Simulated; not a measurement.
# Au6Si3B2Br3, PBE: a self-consistent calculation at fixed positions

Program: an electronic-structure code (development build), plane waves with its own PAW datasets. The cell is a known structure type with other elements put in, then strained and with its atoms displaced. It was generated, and needn't be a real material.

## Input

Lengths are in Å, energies in eV and positions fractional. Keys for the starting density, mixing and convergence are left out.

```yaml
crystal:
  lattice:
    - [8.302856, 0.062665, -0.014617]
    - [0.027894, 3.666168, -0.013128]
    - [-3.795828, -0.060894, 9.10994]
  atoms:
    - { symbol: Au, position: [0.374732, 0.464972, 0.223873] }
    - { symbol: Au, position: [0.627181, 0.496865, 0.773111] }
    - { symbol: Au, position: [0.287439, 0.997655, 0.48932] }
    - { symbol: Au, position: [0.718806, 0.008063, 0.523703] }
    - { symbol: Si, position: [0.500406, 0.478834, 0.502419] }
    - { symbol: B, position: [0.100286, 0.996934, 0.06044] }
    - { symbol: B, position: [0.905578, 0.965524, 0.930669] }
    - { symbol: Br, position: [0.64959, 0.968223, 0.183408] }
    - { symbol: Br, position: [0.334864, 0.000207, 0.811943] }
    - { symbol: Br, position: [0.007824, 0.494257, 0.491203] }
    - { symbol: Au, position: [0.927733, 0.504868, 0.159027] }
    - { symbol: Au, position: [0.054505, 0.484459, 0.84195] }
    - { symbol: Si, position: [0.172751, 0.002085, 0.227136] }
    - { symbol: Si, position: [0.820169, 0.002464, 0.768231] }
kpoints:
  mp_grid: { grid: [3, 5, 2], shift: [0.0, 0.5, 0.0] }
magnetization:
  spin_polarized: false
scf:
  occupations: { method: fermi_dirac }
  lower_state_search: "off"
hamiltonian:
  pseudopotentials: { kind: paw }
  xc: pbe
basis:
  ecutwfc: 420
```

## Result

- Free energy: -89454.3683 eV per cell, -6389.5977 eV per atom (its zero depends on the PAW datasets)
- Energy extrapolated to zero smearing: -89454.2925 eV per cell
- Valence electrons: 153
- k-points at the start of the run: 16
- Spin: not polarised

Electrons near each atom are the smooth valence density's integral over a sphere (radii in Å: Au 1.40, Si 1.40, B 1.15, Br 1.40). The spheres may overlap, only waves up to 11 Å⁻¹ are summed, and the values aren't ionic charges.

| Atom | Electrons |
|---|---|
| Au 1 | 17.86 |
| Au 2 | 17.91 |
| Au 3 | 17.88 |
| Au 4 | 17.96 |
| Si 5 | 3.56 |
| B 6 | 3.33 |
| B 7 | 3.41 |
| Br 8 | 5.98 |
| Br 9 | 5.97 |
| Br 10 | 5.99 |
| Au 11 | 17.69 |
| Au 12 | 17.75 |
| Si 13 | 4.37 |
| Si 14 | 4.73 |

Long-wave Fourier components of the smooth valence density, as its integral over the cell times exp(-iG·r), in electrons:

| h k l | d, Å | Re | Im |
|---|---|---|---|
| 0 0 1 | 9.103 | -9.41 | 1.38 |
| 1 0 0 | 7.658 | 3.61 | 1.45 |
| 1 0 -1 | 7.445 | 34.4 | 0.35 |
| 1 0 1 | 4.988 | 5.00 | 1.23 |
| 1 0 -2 | 4.813 | -4.50 | -4.10 |
| 0 0 2 | 4.551 | -12.9 | -2.61 |
| 2 0 -1 | 4.148 | -4.72 | 1.04 |
| 2 0 0 | 3.829 | -4.46 | 2.37 |
| 2 0 -2 | 3.723 | -35.6 | -4.25 |
| 0 1 0 | 3.666 | -17.7 | -3.89 |
| 0 1 -1 | 3.409 | -31.8 | -0.74 |
| 0 1 1 | 3.392 | -32.8 | 1.61 |
| 1 0 2 | 3.381 | 18.2 | 0.80 |
| 1 1 0 | 3.321 | -15.2 | -0.28 |

This state isn't known to be the ground state.
